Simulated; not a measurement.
# Co2LaCd3, r2SCAN: a self-consistent calculation at fixed positions

Program: an electronic-structure code (development build), plane waves with its own PAW datasets. The cell is a known structure type with other elements put in, at an estimated volume. It was generated, and needn't be a real material.

## Input

Lengths are in Å, energies in eV and positions fractional. Keys for the starting density, mixing and convergence are left out.

```yaml
crystal:
  lattice:
    - [2.79076, 4.833737, 0.0]
    - [-2.79076, 4.833737, 0.0]
    - [0.0, 0.0, 4.534421]
  atoms:
    - { symbol: Co, position: [0.3333, 0.3334, 0.0] }
    - { symbol: Co, position: [0.6666, 0.6667, 0.0] }
    - { symbol: La, position: [0.0, 0.0, 0.0] }
    - { symbol: Cd, position: [0.5, 0.5, 0.5] }
    - { symbol: Cd, position: [0.5, 0.0, 0.5] }
    - { symbol: Cd, position: [0.0, 0.5, 0.5] }
kpoints:
  mp_grid: { grid: [4, 4, 4], shift: [0.0, 0.0, 0.5] }
magnetization:
  spin_polarized: false
scf:
  occupations: { method: fermi_dirac }
  lower_state_search: "off"
hamiltonian:
  pseudopotentials: { kind: paw }
  xc: r2scan
basis:
  ecutwfc: 500
```

## Result

- Free energy: -41331.0156 eV per cell, -6888.5026 eV per atom (its zero depends on the PAW datasets)
- Energy extrapolated to zero smearing: -41330.8781 eV per cell
- Valence electrons: 105
- k-points at the start of the run: 14
- Spin: not polarised

Electrons near each atom are the smooth valence density's integral over a sphere (radii in Å: Co 1.39, La 1.40, Cd 1.40). The spheres may overlap, only waves up to 11 Å⁻¹ are summed, and the values aren't ionic charges.

| Atom | Electrons |
|---|---|
| Co 1 | 16.38 |
| Co 2 | 16.38 |
| La 3 | 8.14 |
| Cd 4 | 18.92 |
| Cd 5 | 18.92 |
| Cd 6 | 18.92 |

Long-wave Fourier components of the smooth valence density, as its integral over the cell times exp(-iG·r), in electrons:

| h k l | d, Å | Re | Im |
|---|---|---|---|
| 0 1 0 | 4.834 | -24.9 | 0.00 |
| 1 0 0 | 4.834 | -24.9 | 0.00 |
| 1 1 0 | 4.834 | -24.9 | 0.00 |
| 0 0 1 | 4.534 | -13.2 | 0.00 |
| 0 1 1 | 3.307 | 5.73 | 0.00 |
| 0 1 -1 | 3.307 | 5.73 | 0.00 |
| 1 0 1 | 3.307 | 5.73 | 0.00 |
| 1 0 -1 | 3.307 | 5.73 | 0.00 |
| 1 1 1 | 3.307 | 5.73 | 0.00 |
| 1 1 -1 | 3.307 | 5.73 | 0.00 |
| 1 -1 0 | 2.791 | 14.8 | 0.02 |
| 1 2 0 | 2.791 | 14.8 | -0.01 |
| 2 1 0 | 2.791 | 14.8 | 0.01 |
| 0 2 0 | 2.417 | 25.4 | 0.01 |

This state isn't known to be the ground state.
